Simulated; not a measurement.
# Sn2Rb4Au7, PBE: a self-consistent calculation at fixed positions

Program: an electronic-structure code (development build), plane waves with its own PAW datasets. The cell matches entry 7209423 of the Crystallography Open Database, at 1.034 times its volume per atom.

## Input

Lengths are in Å, energies in eV and positions fractional. Keys for the starting density, mixing and convergence are left out.

```yaml
crystal:
  lattice:
    - [6.878206, 0.0, 0.0]
    - [-3.439103, 5.956703, 0.0]
    - [-3.439103, 1.985568, 9.806748]
  atoms:
    - { symbol: Sn, position: [0.4507, 0.5493, 0.3521] }
    - { symbol: Sn, position: [0.5493, 0.4507, 0.6479] }
    - { symbol: Rb, position: [0.8122, 0.1878, 0.4366] }
    - { symbol: Rb, position: [0.1878, 0.8122, 0.5634] }
    - { symbol: Au, position: [0.0, 0.0, 0.0] }
    - { symbol: Au, position: [0.7867, 0.2133, 0.7688] }
    - { symbol: Au, position: [0.7867, 0.8046, 0.7688] }
    - { symbol: Au, position: [0.1954, 0.2133, 0.7688] }
    - { symbol: Au, position: [0.2133, 0.7867, 0.2312] }
    - { symbol: Au, position: [0.8046, 0.7867, 0.2312] }
    - { symbol: Au, position: [0.2133, 0.1954, 0.2312] }
    - { symbol: Rb, position: [0.6848, 0.3152, 0.0544] }
    - { symbol: Rb, position: [0.3152, 0.6848, 0.9456] }
kpoints:
  mp_grid: { grid: [3, 3, 2], shift: [0.5, 0.5, 0.5] }
magnetization:
  spin_polarized: false
scf:
  occupations: { method: fermi_dirac, width: 0.0789 }
  lower_state_search: "off"
hamiltonian:
  pseudopotentials: { kind: paw }
  xc: pbe
basis:
  ecutwfc: 420
```

## Result

- Free energy: -117167.7218 eV per cell, -9012.9017 eV per atom (its zero depends on the PAW datasets)
- Energy extrapolated to zero smearing: -117167.6806 eV per cell
- Valence electrons: 197
- k-points at the start of the run: 6
- Spin: not polarised

Electrons near each atom are the smooth valence density's integral over a sphere (radii in Å: Sn 1.40, Rb 1.40, Au 1.40). The spheres may overlap, only waves up to 11 Å⁻¹ are summed, and the values aren't ionic charges.

| Atom | Electrons |
|---|---|
| Sn 1 | 12.38 |
| Sn 2 | 12.38 |
| Rb 3 | 7.45 |
| Rb 4 | 7.45 |
| Au 5 | 17.85 |
| Au 6 | 17.85 |
| Au 7 | 17.85 |
| Au 8 | 17.85 |
| Au 9 | 17.85 |
| Au 10 | 17.85 |
| Au 11 | 17.85 |
| Rb 12 | 7.45 |
| Rb 13 | 7.45 |

Long-wave Fourier components of the smooth valence density, as its integral over the cell times exp(-iG·r), in electrons:

| h k l | d, Å | Re | Im |
|---|---|---|---|
| 0 0 1 | 9.807 | 15.5 | 0.00 |
| 0 1 0 | 5.838 | 20.1 | 0.00 |
| 1 0 0 | 5.838 | 20.1 | 0.00 |
| 1 -1 -1 | 5.838 | 20.0 | 0.00 |
| 0 1 1 | 5.521 | 52.1 | 0.00 |
| 1 0 -1 | 5.521 | 52.1 | 0.00 |
| 1 -1 0 | 5.521 | 52.2 | 0.00 |
| 0 0 2 | 4.903 | -63.6 | 0.00 |
| 0 1 -1 | 4.629 | -6.21 | 0.00 |
| 1 0 1 | 4.629 | -6.21 | 0.00 |
| 1 -1 -2 | 4.629 | -6.22 | 0.00 |
| 0 1 2 | 4.186 | -1.04 | 0.00 |
| 1 0 -2 | 4.186 | -1.04 | 0.00 |
| 1 -1 1 | 4.186 | -1.05 | 0.00 |

This state isn't known to be the ground state.
